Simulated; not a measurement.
# O6La2Mo, r2SCAN: a self-consistent calculation at fixed positions

Program: an electronic-structure code (development build), plane waves with its own PAW datasets. The cell is strained, with displaced atoms. It was generated, and needn't be a real material.

## Input

Lengths are in Å, energies in eV and positions fractional. Keys for the starting density, mixing and convergence are left out.

```yaml
crystal:
  lattice:
    - [-0.031708, 4.139656, 0.069319]
    - [4.146917, -0.031708, 0.034171]
    - [1.990791, 1.918438, -7.817286]
  atoms:
    - { symbol: O, position: [0.31597, 0.309993, 0.876352] }
    - { symbol: O, position: [0.683973, 0.187853, 0.106297] }
    - { symbol: O, position: [0.799086, 0.810427, 0.892045] }
    - { symbol: O, position: [0.178912, 0.698707, 0.112212] }
    - { symbol: O, position: [0.742635, 0.232025, 0.490341] }
    - { symbol: O, position: [0.246884, 0.742049, 0.505309] }
    - { symbol: La, position: [0.183481, 0.163314, 0.650842] }
    - { symbol: La, position: [0.841364, 0.820641, 0.350282] }
    - { symbol: Mo, position: [0.507972, 0.495343, 0.990838] }
kpoints:
  mp_grid: { grid: [5, 5, 3], shift: [0.0, 0.0, 0.5] }
magnetization:
  spin_polarized: false
scf:
  occupations: { method: fermi_dirac }
  lower_state_search: "off"
hamiltonian:
  pseudopotentials: { kind: paw }
  xc: r2scan
basis:
  ecutwfc: 500
```

## Result

- Free energy: -20918.9815 eV per cell, -2324.3313 eV per atom (its zero depends on the PAW datasets)
- Energy extrapolated to zero smearing: -20918.9815 eV per cell
- Valence electrons: 72
- k-points at the start of the run: 38
- Spin: not polarised

Electrons near each atom are the smooth valence density's integral over a sphere (radii in Å: O 0.95, La 1.40, Mo 1.40). The spheres may overlap, only waves up to 11 Å⁻¹ are summed, and the values aren't ionic charges.

| Atom | Electrons |
|---|---|
| O 1 | 5.95 |
| O 2 | 5.87 |
| O 3 | 5.87 |
| O 4 | 5.74 |
| O 5 | 5.75 |
| O 6 | 5.75 |
| La 7 | 8.33 |
| La 8 | 8.33 |
| Mo 9 | 15.12 |

Long-wave Fourier components of the smooth valence density, as the integral over the cell of the density times exp(-iG·r), in electrons:

| h k l | d, Å | Re | Im |
|---|---|---|---|
| 0 0 1 | 7.865 | 7.61 | 0.90 |
| 1 0 0 | 4.035 | -4.25 | 0.26 |
| 0 1 0 | 4.026 | -3.12 | 0.21 |
| 0 1 1 | 3.992 | -4.02 | -0.59 |
| 1 0 1 | 3.968 | -3.71 | -0.51 |
| 0 0 2 | 3.932 | 19.5 | 1.42 |
| 1 0 -1 | 3.303 | -18.1 | 2.71 |
| 0 1 -1 | 3.280 | -17.4 | 0.27 |
| 0 1 2 | 3.225 | -14.9 | -1.15 |
| 1 0 2 | 3.195 | -17.8 | 0.70 |
| 1 -1 0 | 2.952 | 6.06 | -1.67 |
| 1 1 1 | 2.906 | 5.92 | -0.14 |
| 1 -1 -1 | 2.775 | 11.7 | -12.6 |
| 1 1 0 | 2.758 | 11.4 | 12.9 |

This state isn't known to be the ground state.
